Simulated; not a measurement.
# AuSm2, a composed functional: a self-consistent calculation at fixed positions

Program: an electronic-structure code (development build), plane waves with its own PAW datasets. The system is an isolated atom, molecule or cluster in a periodic box.

## Input

Lengths are in Å, energies in eV and positions fractional. Keys for the starting density, mixing and convergence are left out.

```yaml
crystal:
  lattice:
    - [13.8293, 0.0, 0.0]
    - [0.0, 13.8293, 0.0]
    - [0.0, 0.0, 13.8293]
  atoms:
    - { symbol: Au, position: [0.5, 0.5, 0.5] }
    - { symbol: Sm, position: [0.37109089, 0.37109089, 0.62890911], spin: 5 }
    - { symbol: Sm, position: [0.37109089, 0.37109089, 0.37109089], spin: 5 }
kpoints:
  mp_grid: { grid: [1, 1, 1], shift: [0.0, 0.0, 0.0] }
magnetization:
  spin_polarized: true
scf:
  occupations: { method: fermi_dirac }
hamiltonian:
  pseudopotentials: { kind: paw }
  xc: { exchange: { slater: 0.72, pbe: 0.28 }, correlation: pbe }
basis:
  ecutwfc: 420
```

## Result

- Free energy: -28975.3613 eV per cell, -9658.4538 eV per atom (its zero depends on the PAW datasets)
- Energy extrapolated to zero smearing: -28975.0542 eV per cell
- Valence electrons: 51
- k-points at the start of the run: 1
- Spin: collinear
- Total spin moment of the cell: about 13.0 μB

Electrons near each atom are the smooth valence density's integral over a sphere (radii in Å: Au 1.40, Sm 1.40). The spheres may overlap, only waves up to 11 Å⁻¹ are summed, and the values aren't ionic charges. The spin moments are the program's own, from other spheres that don't overlap.

| Atom | Electrons | Spin moment, μB |
|---|---|---|
| Au 1 | 17.73 | -0.02 |
| Sm 2 | 13.72 | 5.97 |
| Sm 3 | 13.72 | 5.97 |

Long-wave Fourier components of the smooth valence density, as its integral over the cell times exp(-iG·r), in electrons:

| h k l | d, Å | Re | Im |
|---|---|---|---|
| 0 0 1 | 13.829 | -39.9 | 0.00 |
| 0 1 0 | 13.829 | -39.8 | -22.1 |
| 1 0 0 | 13.829 | -39.8 | -22.1 |
| 0 1 1 | 9.779 | 32.3 | 14.8 |
| 0 1 -1 | 9.779 | 32.3 | 14.8 |
| 1 0 1 | 9.779 | 32.3 | 14.8 |
| 1 0 -1 | 9.779 | 32.3 | 14.8 |
| 1 1 0 | 9.779 | 16.8 | 29.3 |
| 1 -1 0 | 9.779 | 47.8 | 0.00 |
| 1 1 1 | 7.984 | -16.8 | -19.6 |
| 1 1 -1 | 7.984 | -16.8 | -19.6 |
| 1 -1 1 | 7.984 | -37.5 | 0.00 |
| 1 -1 -1 | 7.984 | -37.5 | 0.00 |
| 0 0 2 | 6.915 | 16.4 | 0.00 |

This state isn't known to be the ground state.
